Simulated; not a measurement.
# Ag2As8Au2, PBE: a self-consistent calculation at fixed positions

Program: an electronic-structure code (development build), plane waves with its own PAW datasets. The cell is a known structure type with other elements put in, at an estimated volume. It was generated, and needn't be a real material.

## Input

Lengths are in Å, energies in eV and positions fractional. Keys for the starting density, mixing and convergence are left out.

```yaml
crystal:
  lattice:
    - [0.0, 6.585892, 0.0]
    - [6.585892, 0.0, 0.0]
    - [3.292946, 3.292946, -6.15069]
  atoms:
    - { symbol: Ag, position: [0.25, 0.25, 0.5] }
    - { symbol: Ag, position: [0.75, 0.75, 0.5] }
    - { symbol: As, position: [0.5478, 0.0478, 0.2392] }
    - { symbol: As, position: [0.0478, 0.213, 0.2392] }
    - { symbol: As, position: [0.213, 0.713, 0.2392] }
    - { symbol: As, position: [0.713, 0.5478, 0.2392] }
    - { symbol: As, position: [0.9522, 0.787, 0.7608] }
    - { symbol: As, position: [0.4522, 0.9522, 0.7608] }
    - { symbol: As, position: [0.287, 0.4522, 0.7608] }
    - { symbol: As, position: [0.787, 0.287, 0.7608] }
    - { symbol: Au, position: [0.5, 0.0, 0.0] }
    - { symbol: Au, position: [0.0, 0.5, 0.0] }
kpoints:
  mp_grid: { grid: [3, 3, 3], shift: [0.0, 0.0, 0.5] }
magnetization:
  spin_polarized: false
scf:
  occupations: { method: fermi_dirac }
  lower_state_search: "off"
hamiltonian:
  pseudopotentials: { kind: paw }
  xc: pbe
basis:
  ecutwfc: 420
```

## Result

- Free energy: -80314.8432 eV per cell, -6692.9036 eV per atom (its zero depends on the PAW datasets)
- Energy extrapolated to zero smearing: -80314.7384 eV per cell
- Valence electrons: 196
- k-points at the start of the run: 6
- Spin: not polarised

Electrons near each atom are the smooth valence density's integral over a sphere (radii in Å: Ag 1.40, As 1.40, Au 1.40). The spheres may overlap, only waves up to 11 Å⁻¹ are summed, and the values aren't ionic charges.

| Atom | Electrons |
|---|---|
| Ag 1 | 17.94 |
| Ag 2 | 17.94 |
| As 3 | 14.21 |
| As 4 | 14.21 |
| As 5 | 14.21 |
| As 6 | 14.21 |
| As 7 | 14.21 |
| As 8 | 14.21 |
| As 9 | 14.21 |
| As 10 | 14.21 |
| Au 11 | 19.04 |
| Au 12 | 19.04 |

Long-wave Fourier components of the smooth valence density, as its integral over the cell times exp(-iG·r), in electrons:

| h k l | d, Å | Re | Im |
|---|---|---|---|
| 0 0 1 | 6.151 | 6.44 | 0.00 |
| 1 1 1 | 4.657 | -23.2 | 0.00 |
| 1 -1 0 | 4.657 | -23.2 | 0.00 |
| 1 1 0 | 3.713 | -57.4 | 0.00 |
| 1 1 2 | 3.713 | -57.4 | 0.00 |
| 1 -1 1 | 3.713 | -57.4 | 0.00 |
| 1 -1 -1 | 3.713 | -57.4 | 0.00 |
| 0 2 1 | 3.293 | 8.93 | 0.00 |
| 2 0 1 | 3.293 | 8.93 | 0.00 |
| 0 0 2 | 3.075 | -31.0 | 0.00 |
| 0 2 0 | 2.903 | -4.61 | 0.00 |
| 0 2 2 | 2.903 | -4.61 | 0.00 |
| 2 0 0 | 2.903 | -4.61 | 0.00 |
| 2 0 2 | 2.903 | -4.61 | 0.00 |

This state isn't known to be the ground state.
